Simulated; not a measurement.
# Co2CrAl, a composed functional: a self-consistent calculation at fixed positions

Program: an electronic-structure code (development build), plane waves with its own PAW datasets. The cell is a known structure type with other elements put in, then strained and with its atoms displaced. It was generated, and needn't be a real material.

## Input

Lengths are in Å, energies in eV and positions fractional. Keys for the starting density, mixing and convergence are left out.

```yaml
crystal:
  lattice:
    - [-0.052831, 2.924365, 2.837231]
    - [2.894611, -0.015841, 2.800242]
    - [2.852734, 2.845499, 0.026035]
  atoms:
    - { symbol: Co, position: [0.260869, 0.218888, 0.297045] }
    - { symbol: Co, position: [0.714335, 0.770585, 0.771987] }
    - { symbol: Cr, position: [0.984176, 0.001479, 0.051962] }
    - { symbol: Al, position: [0.516605, 0.540996, 0.481063] }
kpoints:
  mp_grid: { grid: [3, 4, 4], shift: [0, 0, 0] }
magnetization:
  spin_polarized: false
scf:
  occupations: { method: fermi_dirac, width: 0.0932 }
hamiltonian:
  pseudopotentials: { kind: paw }
  xc:
    exchange: pbe
    correlation: pbe
    exx: [{ coeff: 0.182, omega: 0.595 }, { coeff: 0.069 }]
basis:
  ecutwfc: 420
```

## Result

The hybrid ran on the mesh above. Its free energy and density were then corrected to a 5×5×6 mesh, by adding the change that a PBE run showed between the two meshes.

- Free energy: -14162.6453 eV per cell, -3540.6613 eV per atom (its zero depends on the PAW datasets)
- Valence electrons: 51
- k-points at the start of the run: 26
- Spin: not polarised

Electrons near each atom are the smooth valence density's integral over a sphere (radii in Å: Co 1.39, Cr 1.40, Al 1.40). The spheres may overlap, only waves up to 11 Å⁻¹ are summed, and the values aren't ionic charges.

| Atom | Electrons |
|---|---|
| Co 1 | 17.07 |
| Co 2 | 17.09 |
| Cr 3 | 13.66 |
| Al 4 | 2.73 |

Long-wave Fourier components of the smooth valence density, as the integral over the cell of the density times exp(-iG·r), in electrons:

| h k l | d, Å | Re | Im |
|---|---|---|---|
| 1 0 0 | 3.373 | 5.27 | 0.79 |
| 0 1 0 | 3.314 | 13.5 | 0.28 |
| 1 1 1 | 3.293 | 10.6 | -2.31 |
| 0 0 1 | 3.252 | 6.56 | -2.83 |
| 0 1 1 | 2.899 | -15.3 | 1.44 |
| 1 0 1 | 2.891 | -14.6 | 1.32 |
| 1 1 0 | 2.805 | -15.1 | -2.10 |
| 1 -1 0 | 2.081 | 25.4 | 1.57 |
| 2 1 1 | 2.036 | 25.4 | -1.40 |
| 1 0 -1 | 2.019 | 24.3 | 8.32 |
| 1 1 2 | 2.014 | 23.5 | -9.53 |
| 1 2 1 | 2.013 | 25.3 | -2.91 |
| 0 1 -1 | 1.992 | 23.9 | 6.64 |
| 2 0 1 | 1.766 | 11.9 | -1.11 |

This state isn't known to be the ground state. Spin polarisation was switched off, and a magnetic state may lie much lower.
